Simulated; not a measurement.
# Tm2Se2, PBE: a self-consistent calculation at fixed positions

Program: an electronic-structure code (development build), plane waves with its own PAW datasets. The cell is a known structure type with other elements put in, at an estimated volume. It was generated, and needn't be a real material.

## Input

Lengths are in Å, energies in eV and positions fractional. Keys for the starting density, mixing and convergence are left out.

```yaml
crystal:
  lattice:
    - [2.97322691, 2.97322691, 0.0]
    - [-2.97322691, 2.97322691, 0.0]
    - [0.0, 0.0, 5.94645381]
  atoms:
    - { symbol: Tm, position: [0.0, 0.0, 0.0], spin: 1.0 }
    - { symbol: Tm, position: [0.5, 0.5, 0.5], spin: 1.0 }
    - { symbol: Se, position: [0.0, 0.0, 0.5] }
    - { symbol: Se, position: [0.5, 0.5, 0.0] }
kpoints:
  mp_grid: { grid: [4, 4, 3], shift: [0.5, 0.5, 0.0] }
magnetization:
  spin_polarized: true
scf:
  occupations: { method: gaussian, width: 0.0293 }
hamiltonian:
  pseudopotentials: { kind: paw }
  xc: pbe
basis:
  ecutwfc: 420
```

## Result

- Free energy: -36769.0344 eV per cell, -9192.2586 eV per atom (its zero depends on the PAW datasets)
- Energy extrapolated to zero smearing: -36769.0339 eV per cell
- Valence electrons: 78
- k-points at the start of the run: 6
- Spin: collinear
- Total spin moment of the cell: about 2.2 μB

Electrons near each atom are the smooth valence density's integral over a sphere (radii in Å: Tm 1.40, Se 1.40). The spheres may overlap, only waves up to 11 Å⁻¹ are summed, and the values aren't ionic charges. The spin moments are the program's own, from other spheres that don't overlap.

| Atom | Electrons | Spin moment, μB |
|---|---|---|
| Tm 1 | 20.92 | 1.14 |
| Tm 2 | 20.92 | 1.14 |
| Se 3 | 15.18 | 0.00 |
| Se 4 | 15.18 | 0.00 |

Long-wave Fourier components of the smooth valence density, as its integral over the cell times exp(-iG·r), in electrons:

| h k l | d, Å | Re | Im |
|---|---|---|---|
| 0 1 1 | 3.433 | 10.2 | 0.00 |
| 0 1 -1 | 3.433 | 10.2 | 0.00 |
| 1 0 1 | 3.433 | 10.2 | 0.00 |
| 1 0 -1 | 3.433 | 10.2 | 0.00 |
| 1 1 0 | 2.973 | 53.2 | 0.00 |
| 1 -1 0 | 2.973 | 53.2 | 0.00 |
| 0 0 2 | 2.973 | 53.2 | 0.00 |
| 0 2 0 | 2.102 | 40.8 | 0.00 |
| 2 0 0 | 2.102 | 40.8 | 0.00 |
| 1 1 2 | 2.102 | 40.8 | 0.00 |
| 1 1 -2 | 2.102 | 40.8 | 0.00 |
| 1 -1 2 | 2.102 | 40.8 | 0.00 |
| 1 -1 -2 | 2.102 | 40.8 | 0.00 |
| 1 2 1 | 1.793 | 7.13 | 0.00 |

This state isn't known to be the ground state. An open f shell has many self-consistent states, and a run often ends in a higher one.
